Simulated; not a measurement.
# CaMgC2O6, a composed functional: a self-consistent calculation at fixed positions

Program: an electronic-structure code (development build), plane waves with its own PAW datasets. The cell matches entry 9001007 of the Crystallography Open Database, at 0.981 times its volume per atom.

## Input

Lengths are in Å, energies in eV and positions fractional. Keys for the starting density, mixing and convergence are left out.

```yaml
crystal:
  lattice:
    - [2.395669, 4.149413, 0.0]
    - [-2.395669, 4.149413, 0.0]
    - [0.0, -2.766275, 5.373714]
  atoms:
    - { symbol: Ca, position: [0.0, 0.0, 0.0] }
    - { symbol: Mg, position: [0.5, 0.5, 0.5] }
    - { symbol: C, position: [0.24328, 0.24328, 0.72984] }
    - { symbol: C, position: [0.75672, 0.75672, 0.27016] }
    - { symbol: O, position: [0.489, 0.9622, 0.7329] }
    - { symbol: O, position: [0.2817, 0.489, 0.7329] }
    - { symbol: O, position: [0.9622, 0.2817, 0.7329] }
    - { symbol: O, position: [0.511, 0.0378, 0.2671] }
    - { symbol: O, position: [0.7183, 0.511, 0.2671] }
    - { symbol: O, position: [0.0378, 0.7183, 0.2671] }
kpoints:
  mp_grid: { grid: [3, 3, 2], shift: [0, 0, 0] }
magnetization:
  spin_polarized: false
scf:
  occupations: { method: fermi_dirac }
hamiltonian:
  pseudopotentials: { kind: paw }
  xc: { exchange: pbe, correlation: pbe, exx: { coeff: 0.166 } }
basis:
  ecutwfc: 420
```

## Result

The hybrid ran on the mesh above. Its free energy and density were then corrected to a 5×5×4 mesh, by adding the change that a PBE run showed between the two meshes.

- Free energy: -7654.5885 eV per cell, -765.4588 eV per atom (its zero depends on the PAW datasets)
- Valence electrons: 64
- k-points at the start of the run: 10
- Spin: not polarised

Electrons near each atom are the smooth valence density's integral over a sphere (radii in Å: Ca 1.40, Mg 1.40, C 1.06, O 0.95). The spheres may overlap, only waves up to 11 Å⁻¹ are summed, and the values aren't ionic charges.

| Atom | Electrons |
|---|---|
| Ca 1 | 8.47 |
| Mg 2 | 9.51 |
| C 3 | 6.14 |
| C 4 | 6.14 |
| O 5 | 6.04 |
| O 6 | 6.04 |
| O 7 | 6.04 |
| O 8 | 6.04 |
| O 9 | 6.04 |
| O 10 | 6.04 |

Long-wave Fourier components of the smooth valence density, as its integral over the cell times exp(-iG·r), in electrons:

| h k l | d, Å | Re | Im |
|---|---|---|---|
| 0 0 1 | 5.374 | -5.08 | 0.00 |
| 1 0 0 | 4.018 | -3.13 | 0.00 |
| 1 1 -1 | 4.018 | -3.13 | 0.00 |
| 0 1 0 | 4.018 | -3.13 | 0.00 |
| 1 0 -1 | 3.689 | 1.56 | 0.00 |
| 1 1 0 | 3.689 | 1.56 | 0.00 |
| 0 1 -1 | 3.689 | 1.56 | 0.00 |
| 1 0 1 | 2.891 | 23.5 | 0.00 |
| 0 1 1 | 2.891 | 23.5 | 0.00 |
| 1 1 -2 | 2.891 | 23.5 | 0.00 |
| 0 0 2 | 2.687 | -16.2 | 0.00 |
| 0 1 -2 | 2.546 | 2.06 | 0.00 |
| 1 0 -2 | 2.546 | 2.06 | 0.00 |
| 1 1 1 | 2.546 | 2.06 | 0.00 |

This state isn't known to be the ground state.
